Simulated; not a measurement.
# ZrRb2Cl6, a composed functional: a self-consistent calculation at fixed positions

Program: an electronic-structure code (development build), plane waves with its own PAW datasets. The cell is strained, with displaced atoms. It was generated, and needn't be a real material.

## Input

Lengths are in Å, energies in eV and positions fractional. Keys for the starting density, mixing and convergence are left out.

```yaml
crystal:
  lattice:
    - [-0.145452, 5.027684, 5.060355]
    - [4.976247, -0.092911, 5.007814]
    - [5.036193, 5.035089, -0.152857]
  atoms:
    - { symbol: Zr, position: [0.004355, 0.991657, 0.005944] }
    - { symbol: Rb, position: [0.247471, 0.261702, 0.240419] }
    - { symbol: Rb, position: [0.745564, 0.751129, 0.747264] }
    - { symbol: Cl, position: [0.753556, 0.237428, 0.240332] }
    - { symbol: Cl, position: [0.244779, 0.751577, 0.22965] }
    - { symbol: Cl, position: [0.245369, 0.766414, 0.747793] }
    - { symbol: Cl, position: [0.75954, 0.245682, 0.759064] }
    - { symbol: Cl, position: [0.244747, 0.235496, 0.760041] }
    - { symbol: Cl, position: [0.771592, 0.747822, 0.245915] }
kpoints:
  mp_grid: { grid: [2, 2, 2], shift: [0, 0, 0] }
magnetization:
  spin_polarized: false
scf:
  occupations: { method: cold, width: 0.2852 }
hamiltonian:
  pseudopotentials: { kind: paw }
  xc: { preset: r2scan0, exx: 0.221 }
basis:
  ecutwfc: 500
```

## Result

The hybrid ran on the mesh above. Its free energy and density were then corrected to a 3×3×3 mesh, by adding the change that an r2SCAN run showed between the two meshes.

- Free energy: -17270.7196 eV per cell, -1918.9688 eV per atom (its zero depends on the PAW datasets)
- Valence electrons: 72
- k-points at the start of the run: 8
- Spin: not polarised

Electrons near each atom are the smooth valence density's integral over a sphere (radii in Å: Zr 1.40, Rb 1.40, Cl 1.28). The spheres may overlap, only waves up to 11 Å⁻¹ are summed, and the values aren't ionic charges.

| Atom | Electrons |
|---|---|
| Zr 1 | 9.96 |
| Rb 2 | 7.44 |
| Rb 3 | 7.44 |
| Cl 4 | 6.28 |
| Cl 5 | 6.31 |
| Cl 6 | 6.28 |
| Cl 7 | 6.27 |
| Cl 8 | 6.27 |
| Cl 9 | 6.28 |

Long-wave Fourier components of the smooth valence density, as the integral over the cell of the density times exp(-iG·r), in electrons:

| h k l | d, Å | Re | Im |
|---|---|---|---|
| 0 0 1 | 5.959 | 11.6 | -0.23 |
| 1 0 0 | 5.948 | 11.2 | -0.30 |
| 0 1 0 | 5.867 | 10.7 | 0.47 |
| 1 1 1 | 5.726 | 12.9 | -0.01 |
| 1 1 0 | 5.107 | 7.00 | 0.30 |
| 1 0 1 | 5.077 | 7.01 | -1.94 |
| 0 1 1 | 5.075 | 6.95 | 0.74 |
| 1 0 -1 | 3.675 | 8.41 | 0.06 |
| 0 1 -1 | 3.637 | 8.29 | -1.00 |
| 1 -1 0 | 3.621 | 8.23 | -0.78 |
| 2 1 1 | 3.564 | 8.42 | 0.87 |
| 1 1 2 | 3.558 | 8.44 | -1.21 |
| 1 2 1 | 3.529 | 8.26 | -0.03 |
| 1 1 -1 | 3.123 | 4.33 | 0.37 |

This state isn't known to be the ground state.
